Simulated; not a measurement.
# Se2Cd2N5O13, r2SCAN: a self-consistent calculation at fixed positions

Program: an electronic-structure code (development build), plane waves with its own PAW datasets. The cell is a crystal's, with a point defect. It was generated, and needn't be a real material.

## Input

Lengths are in Å, energies in eV and positions fractional. Keys for the starting density, mixing and convergence are left out.

```yaml
crystal:
  lattice:
    - [5.135705, -0.030551, -5.137488]
    - [0.010255, 5.12705, 0.040807]
    - [5.128887, 0.051062, 5.130669]
  atoms:
    - { symbol: Se, position: [0.994859, 0.998948, 0.992259] }
    - { symbol: Se, position: [0.501843, 0.999931, 0.494392] }
    - { symbol: Cd, position: [0.996835, 0.49506, 0.508025] }
    - { symbol: Cd, position: [0.488175, 0.500154, 0.002941] }
    - { symbol: "N", position: [0.248341, 0.502548, 0.756964] }
    - { symbol: "N", position: [0.739545, 0.496429, 0.261863] }
    - { symbol: "N", position: [0.991353, 0.005233, 0.500891] }
    - { symbol: "N", position: [0.499904, 0.006606, 0.993472] }
    - { symbol: O, position: [0.246577, 0.498631, 0.255502] }
    - { symbol: "N", position: [0.744441, 0.519593, 0.752459] }
    - { symbol: O, position: [0.256604, 0.235744, 0.745997] }
    - { symbol: O, position: [0.753008, 0.231701, 0.247317] }
    - { symbol: O, position: [0.256457, 0.766637, 0.75454] }
    - { symbol: O, position: [0.749142, 0.759022, 0.254392] }
    - { symbol: O, position: [0.132067, 0.00435, 0.371631] }
    - { symbol: O, position: [0.629026, 0.010186, 0.871546] }
    - { symbol: O, position: [0.360907, 0.002462, 0.134009] }
    - { symbol: O, position: [0.87043, 0.00808, 0.630495] }
    - { symbol: O, position: [0.122785, 0.501429, 0.109069] }
    - { symbol: O, position: [0.620145, 0.494723, 0.62327] }
    - { symbol: O, position: [0.377492, 0.504171, 0.386489] }
    - { symbol: O, position: [0.886116, 0.497992, 0.883244] }
kpoints:
  mp_grid: { grid: [3, 4, 3], shift: [0.0, 0.5, 0.5] }
magnetization:
  spin_polarized: false
scf:
  occupations: { method: fermi_dirac }
  lower_state_search: "off"
hamiltonian:
  pseudopotentials: { kind: paw }
  xc: r2scan
basis:
  ecutwfc: 500
```

## Result

- Free energy: -36748.0436 eV per cell, -1670.3656 eV per atom (its zero depends on the PAW datasets)
- Energy extrapolated to zero smearing: -36747.7090 eV per cell
- Valence electrons: 175
- k-points at the start of the run: 18
- Spin: not polarised

Electrons near each atom are the smooth valence density's integral over a sphere (radii in Å: Se 1.40, Cd 1.40, N 1.02, O 0.95). The spheres may overlap, only waves up to 11 Å⁻¹ are summed, and the values aren't ionic charges.

| Atom | Electrons |
|---|---|
| Se 1 | 14.49 |
| Se 2 | 14.51 |
| Cd 3 | 18.51 |
| Cd 4 | 18.51 |
| N 5 | 5.30 |
| N 6 | 5.32 |
| N 7 | 5.45 |
| N 8 | 5.35 |
| O 9 | 5.98 |
| N 10 | 5.36 |
| O 11 | 5.59 |
| O 12 | 5.60 |
| O 13 | 5.62 |
| O 14 | 5.63 |
| O 15 | 5.55 |
| O 16 | 5.73 |
| O 17 | 5.49 |
| O 18 | 5.74 |
| O 19 | 5.54 |
| O 20 | 5.71 |
| O 21 | 5.63 |
| O 22 | 5.55 |

Long-wave Fourier components of the smooth valence density, as its integral over the cell times exp(-iG·r), in electrons:

| h k l | d, Å | Re | Im |
|---|---|---|---|
| 1 0 0 | 7.264 | -0.33 | -1.83 |
| 0 0 1 | 7.254 | -0.11 | 0.27 |
| 1 0 -1 | 5.134 | -11.8 | -3.68 |
| 1 0 1 | 5.132 | -13.9 | -0.17 |
| 0 1 0 | 5.127 | -14.0 | -1.15 |
| 0 1 1 | 4.215 | -0.23 | 1.21 |
| 1 -1 0 | 4.205 | 0.07 | 3.19 |
| 1 1 0 | 4.172 | 0.24 | 2.16 |
| 0 1 -1 | 4.159 | 0.02 | 0.02 |
| 1 -1 -1 | 3.657 | 25.8 | 0.99 |
| 1 1 1 | 3.634 | 29.0 | 2.48 |
| 2 0 0 | 3.632 | 26.0 | 3.45 |
| 0 0 2 | 3.627 | 27.5 | 1.82 |
| 1 -1 1 | 3.620 | 28.6 | 0.33 |

This state isn't known to be the ground state.
